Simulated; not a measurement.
# Li4Co2Sn2S8, a composed functional: a self-consistent calculation at fixed positions

Program: an electronic-structure code (development build), plane waves with its own PAW datasets. The cell is strained, with displaced atoms. It was generated, and needn't be a real material.

## Input

Lengths are in Å, energies in eV and positions fractional. Keys for the starting density, mixing and convergence are left out.

```yaml
crystal:
  lattice:
    - [6.285226, 0.022235, 0.046637]
    - [0.02355, 6.627434, 0.033881]
    - [0.060025, 0.04005, 7.652996]
  atoms:
    - { symbol: Li, position: [0.279857, 0.151533, 0.420728] }
    - { symbol: Li, position: [0.837088, 0.890362, 0.939994] }
    - { symbol: Li, position: [0.344313, 0.665259, 0.180372] }
    - { symbol: Li, position: [0.776737, 0.301892, 0.710504] }
    - { symbol: Co, position: [0.858241, 0.338278, 0.197042] }
    - { symbol: Co, position: [0.289279, 0.664207, 0.712375] }
    - { symbol: Sn, position: [0.267746, 0.211951, 0.976025] }
    - { symbol: Sn, position: [0.75759, 0.84897, 0.475658] }
    - { symbol: S, position: [0.436489, 0.307814, 0.199079] }
    - { symbol: S, position: [0.936486, 0.712836, 0.690539] }
    - { symbol: S, position: [0.921074, 0.222532, 0.965858] }
    - { symbol: S, position: [0.433562, 0.845024, 0.465453] }
    - { symbol: S, position: [0.399536, 0.853053, 0.961152] }
    - { symbol: S, position: [0.936316, 0.180257, 0.468101] }
    - { symbol: S, position: [0.456788, 0.37564, 0.75273] }
    - { symbol: S, position: [0.926705, 0.642583, 0.203403] }
kpoints:
  mp_grid: { grid: [3, 3, 3], shift: [0.0, 0.0, 0.5] }
magnetization:
  spin_polarized: false
scf:
  occupations: { method: fermi_dirac }
  lower_state_search: "off"
hamiltonian:
  pseudopotentials: { kind: paw }
  xc: { exchange: pbe, correlation: pbe }
basis:
  ecutwfc: 420
```

## Result

- Free energy: -30340.4818 eV per cell, -1896.2801 eV per atom (its zero depends on the PAW datasets)
- Energy extrapolated to zero smearing: -30340.1923 eV per cell
- Valence electrons: 122
- k-points at the start of the run: 14
- Spin: not polarised

Electrons near each atom are the smooth valence density's integral over a sphere (radii in Å: Li 1.40, Co 1.39, Sn 1.40, S 1.32). The spheres may overlap, only waves up to 11 Å⁻¹ are summed, and the values aren't ionic charges.

| Atom | Electrons |
|---|---|
| Li 1 | 3.22 |
| Li 2 | 2.85 |
| Li 3 | 3.04 |
| Li 4 | 3.36 |
| Co 5 | 17.10 |
| Co 6 | 16.60 |
| Sn 7 | 12.84 |
| Sn 8 | 12.81 |
| S 9 | 5.58 |
| S 10 | 5.55 |
| S 11 | 5.88 |
| S 12 | 5.71 |
| S 13 | 5.33 |
| S 14 | 5.40 |
| S 15 | 5.51 |
| S 16 | 5.39 |

Long-wave Fourier components of the smooth valence density, as its integral over the cell times exp(-iG·r), in electrons:

| h k l | d, Å | Re | Im |
|---|---|---|---|
| 0 0 1 | 7.652 | 3.42 | 0.61 |
| 0 1 0 | 6.627 | -6.01 | -3.25 |
| 1 0 0 | 6.285 | 5.12 | -2.69 |
| 0 1 1 | 5.035 | -27.0 | -24.9 |
| 0 1 -1 | 4.984 | 14.2 | -24.2 |
| 1 0 1 | 4.893 | 24.0 | -23.7 |
| 1 0 -1 | 4.821 | -20.8 | -1.97 |
| 1 1 0 | 4.576 | 2.48 | -5.83 |
| 1 -1 0 | 4.544 | -8.02 | 13.3 |
| 1 1 1 | 3.959 | -18.3 | 2.98 |
| 1 -1 1 | 3.914 | -8.02 | -4.97 |
| 1 -1 -1 | 3.901 | 4.39 | -13.3 |
| 1 1 -1 | 3.896 | 14.6 | -21.9 |
| 0 0 2 | 3.826 | -4.58 | -8.98 |

This state isn't known to be the ground state.
